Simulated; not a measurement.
# YS4Ag2Cs2, Hartree-Fock: a self-consistent calculation at fixed positions

Program: an electronic-structure code (development build), plane waves with its own PAW datasets. The cell is a known structure type with other elements put in, at an estimated volume. It was generated, and needn't be a real material.

## Input

Lengths are in Å, energies in eV and positions fractional. Keys for the starting density, mixing and convergence are left out.

```yaml
crystal:
  lattice:
    - [6.298934, 0.0, 0.0]
    - [3.149467, -7.338432, 0.0]
    - [0.0, 0.0, -6.308613]
  atoms:
    - { symbol: "Y", position: [0.0, 0.0, 0.0] }
    - { symbol: S, position: [0.13618, 0.21242, 0.24098] }
    - { symbol: S, position: [0.86382, 0.78758, 0.24098] }
    - { symbol: S, position: [0.3486, 0.78758, 0.75902] }
    - { symbol: S, position: [0.6514, 0.21242, 0.75902] }
    - { symbol: Ag, position: [0.0, 0.0, 0.5] }
    - { symbol: Ag, position: [0.5, 0.0, 0.0] }
    - { symbol: Cs, position: [0.5, 0.5, 0.2603] }
    - { symbol: Cs, position: [0.0, 0.5, 0.7397] }
kpoints:
  mp_grid: { grid: [2, 2, 2], shift: [0, 0, 0] }
magnetization:
  spin_polarized: false
scf:
  occupations: { method: fermi_dirac }
hamiltonian:
  pseudopotentials: { kind: paw }
  xc: hf
basis:
  ecutwfc: 420
```

## Result

The hybrid ran on the mesh above. Its free energy and density were then corrected to a 3×3×3 mesh, by adding the change that a PBE run showed between the two meshes.

- Free energy: -33643.8296 eV per cell, -3738.2033 eV per atom (its zero depends on the PAW datasets)
- Valence electrons: 91
- k-points at the start of the run: 6
- Spin: not polarised

Electrons near each atom are the smooth valence density's integral over a sphere (radii in Å: Y 1.40, S 1.32, Ag 1.40, Cs 1.40). The spheres may overlap, only waves up to 11 Å⁻¹ are summed, and the values aren't ionic charges.

| Atom | Electrons |
|---|---|
| Y 1 | 8.75 |
| S 2 | 5.28 |
| S 3 | 5.28 |
| S 4 | 5.28 |
| S 5 | 5.28 |
| Ag 6 | 17.98 |
| Ag 7 | 17.99 |
| Cs 8 | 6.66 |
| Cs 9 | 6.66 |

Long-wave Fourier components of the smooth valence density, as its integral over the cell times exp(-iG·r), in electrons:

| h k l | d, Å | Re | Im |
|---|---|---|---|
| 0 1 0 | 7.338 | 35.0 | 0.00 |
| 0 0 1 | 6.309 | 8.99 | 0.00 |
| 1 0 0 | 5.788 | 9.10 | 0.00 |
| 1 1 0 | 5.788 | 9.10 | 0.00 |
| 0 1 1 | 4.784 | 8.48 | 0.00 |
| 0 1 -1 | 4.784 | 8.48 | 0.00 |
| 1 0 1 | 4.265 | -23.4 | -0.43 |
| 1 0 -1 | 4.265 | -23.4 | 0.43 |
| 1 1 1 | 4.265 | -23.4 | 0.43 |
| 1 1 -1 | 4.265 | -23.4 | -0.43 |
| 1 2 0 | 3.864 | 6.11 | 0.00 |
| 1 -1 0 | 3.864 | 6.11 | 0.00 |
| 0 2 0 | 3.669 | 30.6 | 0.00 |
| 1 2 1 | 3.295 | -21.4 | 18.4 |

This state isn't known to be the ground state.
